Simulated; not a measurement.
# BeCrF5, a composed functional: a self-consistent calculation at fixed positions

Program: an electronic-structure code (development build), plane waves with its own PAW datasets. The cell is a crystal's, with a point defect. It was generated, and needn't be a real material.

## Input

Lengths are in Å, energies in eV and positions fractional. Keys for the starting density, mixing and convergence are left out.

```yaml
crystal:
  lattice:
    - [0.013447, 5.371402, 0.061014]
    - [5.494036, 0.013447, 0.041152]
    - [2.722347, 2.645878, -4.104818]
  atoms:
    - { symbol: Be, position: [0.007732, 0.00661, 0.997513] }
    - { symbol: Cr, position: [0.496834, 0.500543, 0.011403] }
    - { symbol: F, position: [0.2446, 0.762404, 0.000328] }
    - { symbol: F, position: [0.778076, 0.773284, 0.99041] }
    - { symbol: F, position: [0.744825, 0.234718, 0.00655] }
    - { symbol: F, position: [0.194708, 0.227828, 0.57151] }
    - { symbol: F, position: [0.794559, 0.77234, 0.445417] }
kpoints:
  mp_grid: { grid: [4, 4, 4], shift: [0.5, 0.0, 0.0] }
magnetization:
  spin_polarized: false
scf:
  occupations: { method: cold, width: 0.1385 }
  lower_state_search: "off"
hamiltonian:
  pseudopotentials: { kind: paw }
  xc: { exchange: { rpbe: 0.5, slater: 0.5 }, correlation: vwn5 }
basis:
  ecutwfc: 420
```

## Result

- Free energy: -7491.8273 eV per cell, -1070.2610 eV per atom (its zero depends on the PAW datasets)
- Energy extrapolated to zero smearing: -7491.7912 eV per cell
- Valence electrons: 51
- k-points at the start of the run: 32
- Spin: not polarised

Electrons near each atom are the smooth valence density's integral over a sphere (radii in Å: Be 1.31, Cr 1.40, F 0.96). The spheres may overlap, only waves up to 11 Å⁻¹ are summed, and the values aren't ionic charges.

| Atom | Electrons |
|---|---|
| Be 1 | 2.31 |
| Cr 2 | 12.87 |
| F 3 | 6.67 |
| F 4 | 6.65 |
| F 5 | 6.66 |
| F 6 | 6.65 |
| F 7 | 6.63 |

Long-wave Fourier components of the smooth valence density, as its integral over the cell times exp(-iG·r), in electrons:

| h k l | d, Å | Re | Im |
|---|---|---|---|
| 0 1 0 | 4.614 | -6.48 | 6.53 |
| 1 0 0 | 4.557 | -5.21 | 6.34 |
| 0 1 1 | 4.551 | -5.59 | 7.14 |
| 1 0 1 | 4.465 | -8.18 | 7.00 |
| 0 0 1 | 4.155 | 18.2 | -0.02 |
| 1 1 1 | 3.849 | 29.5 | 0.95 |
| 1 -1 0 | 3.831 | 16.8 | 0.16 |
| 1 1 0 | 2.862 | 5.18 | 1.95 |
| 1 -1 -1 | 2.824 | -5.21 | -0.93 |
| 1 -1 1 | 2.809 | -6.57 | -0.10 |
| 1 1 2 | 2.787 | 4.44 | 0.66 |
| 0 2 1 | 2.747 | 3.92 | -0.03 |
| 2 0 1 | 2.685 | 3.66 | 0.86 |
| 0 1 -1 | 2.488 | -11.0 | 4.03 |

This state isn't known to be the ground state.
